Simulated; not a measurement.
# Ba2Ti2O6, PBE +U: a self-consistent calculation at fixed positions

Program: an electronic-structure code (development build), plane waves with its own PAW datasets. The cell matches entry 9014179 of the Crystallography Open Database, at 0.986 times its volume per atom.

## Input

Lengths are in Å, energies in eV and positions fractional. Keys for the starting density, mixing and convergence are left out.

```yaml
crystal:
  lattice:
    - [3.99721716, 3.98648884, 0.0]
    - [0.02143675, 3.99717736, 3.98646893]
    - [3.99721716, 0.01068852, 3.98646893]
  atoms:
    - { symbol: Ba, position: [0.0, 0.0, 0.0] }
    - { symbol: Ba, position: [0.5, 0.5, 0.5] }
    - { symbol: Ti, position: [0.2432, 0.2432, 0.2432] }
    - { symbol: Ti, position: [0.7432, 0.7432, 0.7432] }
    - { symbol: O, position: [0.00025, 0.50905, 0.50905] }
    - { symbol: O, position: [0.50025, 0.00905, 0.00905] }
    - { symbol: O, position: [0.00905, 0.50025, 0.00905] }
    - { symbol: O, position: [0.50905, 0.00025, 0.50905] }
    - { symbol: O, position: [0.00905, 0.00905, 0.50025] }
    - { symbol: O, position: [0.50905, 0.50905, 0.00025] }
kpoints:
  mp_grid: { grid: [4, 4, 4], shift: [0.0, 0.0, 0.0] }
magnetization:
  spin_polarized: true
scf:
  occupations: { method: fermi_dirac }
hamiltonian:
  pseudopotentials: { kind: paw }
  xc: pbe
  hubbard:
    projectors: all-electron-ortho-atomic
    sites: [{ species: Ti, l: d, u_eff: 5.19 }]
basis:
  ecutwfc: 420
```

## Result

- Free energy: -20310.0575 eV per cell, -2031.0057 eV per atom (its zero depends on the PAW datasets)
- Energy extrapolated to zero smearing: -20310.0575 eV per cell
- Valence electrons: 80
- k-points at the start of the run: 13
- Spin: collinear, with every site's spin moment under 0.01 μB

Electrons near each atom are the smooth valence density's integral over a sphere (radii in Å: Ba 1.40, Ti 1.40, O 0.95). The spheres may overlap, only waves up to 11 Å⁻¹ are summed, and the values aren't ionic charges.

| Atom | Electrons |
|---|---|
| Ba 1 | 7.46 |
| Ba 2 | 7.46 |
| Ti 3 | 11.88 |
| Ti 4 | 11.88 |
| O 5 | 5.76 |
| O 6 | 5.76 |
| O 7 | 5.76 |
| O 8 | 5.76 |
| O 9 | 5.76 |
| O 10 | 5.76 |

Long-wave Fourier components of the smooth valence density, as its integral over the cell times exp(-iG·r), in electrons:

| h k l | d, Å | Re | Im |
|---|---|---|---|
| 1 0 1 | 3.986 | -16.9 | -1.47 |
| 0 1 1 | 3.986 | -16.9 | -1.47 |
| 1 1 0 | 3.986 | -16.9 | -1.47 |
| 1 1 2 | 2.823 | 10.9 | 4.37 |
| 2 1 1 | 2.823 | 10.9 | 4.37 |
| 1 2 1 | 2.823 | 10.9 | 4.37 |
| 0 1 -1 | 2.815 | 10.8 | 0.00 |
| 1 0 -1 | 2.815 | 10.8 | 0.00 |
| 1 -1 0 | 2.815 | 10.8 | 0.00 |
| 2 2 2 | 2.308 | 14.0 | -7.99 |
| 0 0 2 | 2.300 | 14.1 | -2.67 |
| 0 2 0 | 2.300 | 14.1 | -2.67 |
| 2 0 0 | 2.300 | 14.1 | -2.67 |
| 2 0 2 | 1.993 | 29.1 | -1.24 |

This state isn't known to be the ground state.
